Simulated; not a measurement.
# Cu2Te4Ga2, PBE: a self-consistent calculation at fixed positions

Program: an electronic-structure code (development build), plane waves with its own PAW datasets. The cell is strained, with displaced atoms. It was generated, and needn't be a real material.

## Input

Lengths are in Å, energies in eV and positions fractional. Keys for the starting density, mixing and convergence are left out.

```yaml
crystal:
  lattice:
    - [-0.041838, 6.044206, 0.018644]
    - [6.052353, -0.041838, -0.045488]
    - [3.05045, 2.982662, -6.057842]
  atoms:
    - { symbol: Cu, position: [0.978453, 0.975924, 0.99469] }
    - { symbol: Cu, position: [0.741702, 0.219256, 0.500228] }
    - { symbol: Te, position: [0.377551, 0.314502, 0.802102] }
    - { symbol: Te, position: [0.607529, 0.120837, 0.252225] }
    - { symbol: Te, position: [0.879044, 0.837344, 0.759951] }
    - { symbol: Te, position: [0.134983, 0.609928, 0.244088] }
    - { symbol: Ga, position: [0.502396, 0.478119, 0.01977] }
    - { symbol: Ga, position: [0.217887, 0.743616, 0.513185] }
kpoints:
  mp_grid: { grid: [4, 4, 3], shift: [0.5, 0.0, 0.0] }
magnetization:
  spin_polarized: false
scf:
  occupations: { method: fermi_dirac }
  lower_state_search: "off"
hamiltonian:
  pseudopotentials: { kind: paw }
  xc: pbe
basis:
  ecutwfc: 420
```

## Result

- Free energy: -48737.2287 eV per cell, -6092.1536 eV per atom (its zero depends on the PAW datasets)
- Energy extrapolated to zero smearing: -48737.2273 eV per cell
- Valence electrons: 128
- k-points at the start of the run: 24
- Spin: not polarised

Electrons near each atom are the smooth valence density's integral over a sphere (radii in Å: Cu 1.40, Te 1.40, Ga 1.40). The spheres may overlap, only waves up to 11 Å⁻¹ are summed, and the values aren't ionic charges.

| Atom | Electrons |
|---|---|
| Cu 1 | 18.49 |
| Cu 2 | 18.41 |
| Te 3 | 14.17 |
| Te 4 | 14.28 |
| Te 5 | 14.32 |
| Te 6 | 14.21 |
| Ga 7 | 12.32 |
| Ga 8 | 12.05 |

Long-wave Fourier components of the smooth valence density, as the integral over the cell of the density times exp(-iG·r), in electrons:

| h k l | d, Å | Re | Im |
|---|---|---|---|
| 0 0 1 | 6.044 | 5.52 | -0.59 |
| 0 1 1 | 5.444 | -0.21 | 8.54 |
| 1 0 0 | 5.419 | 5.72 | 6.99 |
| 1 0 1 | 5.393 | 1.46 | -2.40 |
| 0 1 0 | 5.379 | 9.86 | -6.27 |
| 1 -1 0 | 4.306 | -0.95 | -8.09 |
| 1 1 1 | 4.247 | -0.20 | -0.40 |
| 1 -1 -1 | 3.532 | 46.4 | -43.1 |
| 1 1 2 | 3.485 | 49.1 | -33.1 |
| 1 -1 1 | 3.482 | 60.8 | 35.1 |
| 1 1 0 | 3.465 | 41.2 | 52.7 |
| 0 1 2 | 3.377 | 13.3 | -2.87 |
| 1 0 -1 | 3.362 | 3.88 | -9.53 |
| 1 0 2 | 3.343 | 7.75 | 6.91 |

This state isn't known to be the ground state.
